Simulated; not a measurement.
# Ir2P4, r2SCAN: a self-consistent calculation at fixed positions

Program: an electronic-structure code (development build), plane waves with its own PAW datasets. The cell is a known structure type with other elements put in, at an estimated volume. It was generated, and needn't be a real material.

## Input

Lengths are in Å, energies in eV and positions fractional. Keys for the starting density, mixing and convergence are left out.

```yaml
crystal:
  lattice:
    - [5.12850275, 0.0, 0.0]
    - [0.0, 5.92476637, 0.0]
    - [0.0, 0.0, 2.92934828]
  atoms:
    - { symbol: Ir, position: [0.0, 0.0, 0.0] }
    - { symbol: Ir, position: [0.5, 0.5, 0.5] }
    - { symbol: P, position: [0.1614, 0.3725, 0.0] }
    - { symbol: P, position: [0.8386, 0.6275, 0.0] }
    - { symbol: P, position: [0.6614, 0.1275, 0.5] }
    - { symbol: P, position: [0.3386, 0.8725, 0.5] }
kpoints:
  mp_grid: { grid: [4, 3, 6], shift: [0.5, 0.0, 0.0] }
magnetization:
  spin_polarized: false
scf:
  occupations: { method: fermi_dirac }
  lower_state_search: "off"
hamiltonian:
  pseudopotentials: { kind: paw }
  xc: r2scan
basis:
  ecutwfc: 500
```

## Result

- Free energy: -26937.6182 eV per cell, -4489.6030 eV per atom (its zero depends on the PAW datasets)
- Energy extrapolated to zero smearing: -26937.5721 eV per cell
- Valence electrons: 54
- k-points at the start of the run: 16
- Spin: not polarised

Electrons near each atom are the smooth valence density's integral over a sphere (radii in Å: Ir 1.40, P 1.39). The spheres may overlap, only waves up to 11 Å⁻¹ are summed, and the values aren't ionic charges.

| Atom | Electrons |
|---|---|
| Ir 1 | 16.46 |
| Ir 2 | 16.46 |
| P 3 | 4.99 |
| P 4 | 4.99 |
| P 5 | 4.99 |
| P 6 | 4.99 |

Long-wave Fourier components of the smooth valence density, as the integral over the cell of the density times exp(-iG·r), in electrons:

| h k l | d, Å | Re | Im |
|---|---|---|---|
| 1 1 0 | 3.878 | 20.5 | 0.00 |
| 1 -1 0 | 3.878 | 20.5 | 0.00 |
| 0 2 0 | 2.962 | 19.5 | 0.00 |
| 0 1 1 | 2.626 | 13.8 | 0.00 |
| 0 1 -1 | 2.626 | 13.8 | 0.00 |
| 1 2 0 | 2.565 | 3.79 | 0.00 |
| 1 -2 0 | 2.565 | -3.79 | 0.00 |
| 2 0 0 | 2.564 | 14.7 | 0.00 |
| 1 0 1 | 2.544 | 19.0 | 0.00 |
| 1 0 -1 | 2.544 | 19.0 | 0.00 |
| 2 1 0 | 2.353 | -2.21 | 0.00 |
| 2 -1 0 | 2.353 | 2.21 | 0.00 |
| 1 1 1 | 2.337 | -1.95 | 0.00 |
| 1 1 -1 | 2.337 | -1.95 | 0.00 |

This state isn't known to be the ground state.
